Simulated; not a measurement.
# HgF2, PBE0: a self-consistent calculation at fixed positions

Program: an electronic-structure code (development build), plane waves with its own PAW datasets. The cell matches entry 1010580 of the Crystallography Open Database, at 0.987 times its volume per atom.

## Input

Lengths are in Å, energies in eV and positions fractional. Keys for the starting density, mixing and convergence are left out.

```yaml
crystal:
  lattice:
    - [0.0, 2.757896, 2.757896]
    - [2.757896, 0.0, 2.757896]
    - [2.757896, 2.757896, 0.0]
  atoms:
    - { symbol: Hg, position: [0.0, 0.0, 0.0] }
    - { symbol: F, position: [0.25, 0.25, 0.25] }
    - { symbol: F, position: [0.75, 0.75, 0.75] }
kpoints:
  mp_grid: { grid: [3, 3, 3], shift: [0, 0, 0] }
magnetization:
  spin_polarized: false
scf:
  occupations: { method: fermi_dirac }
hamiltonian:
  pseudopotentials: { kind: paw }
  xc: pbe0
basis:
  ecutwfc: 420
```

## Result

The hybrid ran on the mesh above. Its free energy and density were then corrected to a 6×6×6 mesh, by adding the change that a PBE run showed between the two meshes.

- Free energy: -15428.9871 eV per cell, -5142.9957 eV per atom (its zero depends on the PAW datasets)
- Valence electrons: 34
- k-points at the start of the run: 4
- Spin: not polarised

Electrons near each atom are the smooth valence density's integral over a sphere (radii in Å: Hg 1.40, F 0.96). The spheres may overlap, only waves up to 11 Å⁻¹ are summed, and the values aren't ionic charges.

| Atom | Electrons |
|---|---|
| Hg 1 | 18.26 |
| F 2 | 6.71 |
| F 3 | 6.71 |

Long-wave Fourier components of the smooth valence density, as its integral over the cell times exp(-iG·r), in electrons:

| h k l | d, Å | Re | Im |
|---|---|---|---|
| 0 0 1 | 3.184 | 13.1 | 0.00 |
| 0 1 0 | 3.184 | 13.1 | 0.00 |
| 1 0 0 | 3.184 | 13.1 | 0.00 |
| 1 1 1 | 3.184 | 13.1 | 0.00 |
| 0 1 1 | 2.758 | 1.12 | 0.00 |
| 1 0 1 | 2.758 | 1.12 | 0.00 |
| 1 1 0 | 2.758 | 1.12 | 0.00 |
| 0 1 -1 | 1.950 | 15.4 | 0.00 |
| 1 0 -1 | 1.950 | 15.4 | 0.00 |
| 1 1 2 | 1.950 | 15.4 | 0.00 |
| 1 2 1 | 1.950 | 15.4 | 0.00 |
| 1 -1 0 | 1.950 | 15.4 | 0.00 |
| 2 1 1 | 1.950 | 15.4 | 0.00 |
| 0 1 2 | 1.663 | 5.63 | 0.00 |

This state isn't known to be the ground state.
